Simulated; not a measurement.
# Cu4O4H4Br4, PBE +U: a self-consistent calculation at fixed positions

Program: an electronic-structure code (development build), plane waves with its own PAW datasets. The cell is a known structure type with other elements put in, then strained and with its atoms displaced. It was generated, and needn't be a real material.

## Input

Lengths are in Å, energies in eV and positions fractional. Keys for the starting density, mixing and convergence are left out.

```yaml
crystal:
  lattice:
    - [5.565596, 0.00805, 0.001579]
    - [0.009668, 6.706168, -0.024098]
    - [-2.581087, -0.023815, 5.605089]
  atoms:
    - { symbol: Cu, position: [0.266312, 0.133166, 0.98186], spin: 1.0 }
    - { symbol: Cu, position: [0.234953, 0.620991, 0.022396], spin: 1.0 }
    - { symbol: Cu, position: [0.756829, 0.888163, 0.047384], spin: 1.0 }
    - { symbol: Cu, position: [0.734622, 0.383889, 0.963446], spin: 1.0 }
    - { symbol: O, position: [0.163381, 0.350305, 0.124204], spin: 0.0 }
    - { symbol: O, position: [0.35249, 0.850177, 0.885562], spin: 0.0 }
    - { symbol: O, position: [0.829584, 0.643526, 0.871321], spin: 0.0 }
    - { symbol: O, position: [0.647498, 0.147534, 0.124765], spin: 0.0 }
    - { symbol: H, position: [0.22501, 0.355094, 0.291461], spin: 0.0 }
    - { symbol: H, position: [0.276616, 0.849861, 0.70223], spin: 0.0 }
    - { symbol: H, position: [0.772853, 0.641979, 0.707067], spin: 0.0 }
    - { symbol: H, position: [0.720926, 0.143615, 0.28277], spin: 0.0 }
    - { symbol: Br, position: [0.326578, 0.395038, 0.691186], spin: 0.0 }
    - { symbol: Br, position: [0.18525, 0.919691, 0.31105], spin: 0.0 }
    - { symbol: Br, position: [0.681452, 0.595208, 0.302924], spin: 0.0 }
    - { symbol: Br, position: [0.824421, 0.095106, 0.70242], spin: 0.0 }
kpoints:
  mp_grid: { grid: [4, 3, 3], shift: [0.0, 0.0, 0.5] }
magnetization:
  spin_polarized: true
scf:
  occupations: { method: fermi_dirac, width: 0.0241 }
hamiltonian:
  pseudopotentials: { kind: paw }
  xc: pbe
  hubbard:
    projectors: all-electron-ortho-atomic
    sites: [{ species: Cu, l: d, u_eff: 6.19 }]
basis:
  ecutwfc: 420
```

## Result

- Free energy: -39960.8093 eV per cell, -2497.5506 eV per atom (its zero depends on the PAW datasets)
- Energy extrapolated to zero smearing: -39960.8093 eV per cell
- Valence electrons: 132
- k-points at the start of the run: 19
- Spin: collinear
- Total spin moment of the cell: about 0.0 μB

Electrons near each atom are the smooth valence density's integral over a sphere (radii in Å: Cu 1.40, O 0.95, H 0.66, Br 1.40). The spheres may overlap, only waves up to 11 Å⁻¹ are summed, and the values aren't ionic charges. The spin moments are the program's own, from other spheres that don't overlap.

| Atom | Electrons | Spin moment, μB |
|---|---|---|
| Cu 1 | 18.96 | 0.58 |
| Cu 2 | 18.69 | -0.57 |
| Cu 3 | 18.78 | -0.57 |
| Cu 4 | 18.84 | 0.55 |
| O 5 | 5.89 | 0.01 |
| O 6 | 5.79 | -0.03 |
| O 7 | 5.89 | 0.00 |
| O 8 | 5.97 | 0.01 |
| H 9 | 1.12 | 0.00 |
| H 10 | 0.90 | 0.00 |
| H 11 | 1.17 | 0.00 |
| H 12 | 1.30 | 0.00 |
| Br 13 | 6.27 | 0.07 |
| Br 14 | 6.21 | -0.07 |
| Br 15 | 6.19 | -0.08 |
| Br 16 | 6.18 | 0.07 |

Long-wave Fourier components of the smooth valence density, as its integral over the cell times exp(-iG·r), in electrons:

| h k l | d, Å | Re | Im |
|---|---|---|---|
| 0 1 0 | 6.706 | -0.30 | -2.13 |
| 0 0 1 | 5.606 | 75.4 | -1.66 |
| 1 0 0 | 5.056 | -2.35 | 0.19 |
| 1 0 -1 | 4.912 | -1.64 | 0.35 |
| 0 1 -1 | 4.316 | -5.14 | 2.50 |
| 0 1 1 | 4.286 | 3.61 | -5.15 |
| 1 -1 0 | 4.038 | 0.26 | -2.87 |
| 1 1 0 | 4.036 | -2.73 | 4.00 |
| 1 1 -1 | 3.974 | -13.6 | 1.33 |
| 1 -1 -1 | 3.952 | -12.7 | -0.01 |
| 0 2 0 | 3.353 | 2.70 | -0.52 |
| 1 0 1 | 3.155 | -1.80 | -1.27 |
| 1 0 -2 | 3.051 | -1.55 | -2.53 |
| 0 2 -1 | 2.887 | -2.17 | 0.05 |

This state isn't known to be the ground state.
